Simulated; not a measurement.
# Hg2O4Rb4, PBE: a self-consistent calculation at fixed positions

Program: an electronic-structure code (development build), plane waves with its own PAW datasets. The cell is strained, with displaced atoms. It was generated, and needn't be a real material.

## Input

Lengths are in Å, energies in eV and positions fractional. Keys for the starting density, mixing and convergence are left out.

```yaml
crystal:
  lattice:
    - [0.413658, 8.685149, -0.102255]
    - [4.104478, 0.206829, 0.006667]
    - [2.144186, 2.362646, -7.247581]
  atoms:
    - { symbol: Hg, position: [0.990636, 0.943205, 0.025167] }
    - { symbol: Hg, position: [0.480351, 0.015434, 0.045963] }
    - { symbol: O, position: [0.083282, 0.142268, 0.725499] }
    - { symbol: O, position: [0.546497, 0.147219, 0.730506] }
    - { symbol: O, position: [0.421802, 0.839499, 0.336108] }
    - { symbol: O, position: [0.948469, 0.885819, 0.279947] }
    - { symbol: Rb, position: [0.141502, 0.322129, 0.354886] }
    - { symbol: Rb, position: [0.679144, 0.3512, 0.32705] }
    - { symbol: Rb, position: [0.312992, 0.700219, 0.695738] }
    - { symbol: Rb, position: [0.853981, 0.699502, 0.630745] }
kpoints:
  mp_grid: { grid: [3, 5, 3], shift: [0.5, 0.5, 0.0] }
magnetization:
  spin_polarized: false
scf:
  occupations: { method: fermi_dirac }
  lower_state_search: "off"
hamiltonian:
  pseudopotentials: { kind: paw }
  xc: pbe
basis:
  ecutwfc: 420
```

## Result

- Free energy: -42964.6420 eV per cell, -4296.4642 eV per atom (its zero depends on the PAW datasets)
- Energy extrapolated to zero smearing: -42964.6415 eV per cell
- Valence electrons: 100
- k-points at the start of the run: 23
- Spin: not polarised

Electrons near each atom are the smooth valence density's integral over a sphere (radii in Å: Hg 1.40, O 0.95, Rb 1.40). The spheres may overlap, only waves up to 11 Å⁻¹ are summed, and the values aren't ionic charges.

| Atom | Electrons |
|---|---|
| Hg 1 | 18.84 |
| Hg 2 | 18.53 |
| O 3 | 5.50 |
| O 4 | 5.42 |
| O 5 | 5.49 |
| O 6 | 5.67 |
| Rb 7 | 7.50 |
| Rb 8 | 7.48 |
| Rb 9 | 7.52 |
| Rb 10 | 7.49 |

Long-wave Fourier components of the smooth valence density, as the integral over the cell of the density times exp(-iG·r), in electrons:

| h k l | d, Å | Re | Im |
|---|---|---|---|
| 1 0 0 | 8.233 | 3.18 | -3.46 |
| 0 0 1 | 7.224 | 13.6 | -7.02 |
| 1 0 1 | 6.515 | 2.41 | -0.62 |
| 1 0 -1 | 4.753 | -4.23 | -1.09 |
| 2 0 1 | 4.172 | 30.4 | -3.14 |
| 2 0 0 | 4.117 | 34.0 | 5.19 |
| 0 1 0 | 3.940 | 32.9 | 4.50 |
| 0 1 1 | 3.930 | 28.8 | -2.64 |
| 1 1 1 | 3.815 | -0.32 | 7.35 |
| 1 0 2 | 3.761 | 3.22 | 2.22 |
| 0 0 2 | 3.612 | -0.41 | -7.67 |
| 1 1 0 | 3.564 | 0.31 | 3.56 |
| 1 -1 0 | 3.545 | -0.60 | -8.51 |
| 1 -1 -1 | 3.328 | 0.92 | -7.07 |

This state isn't known to be the ground state.
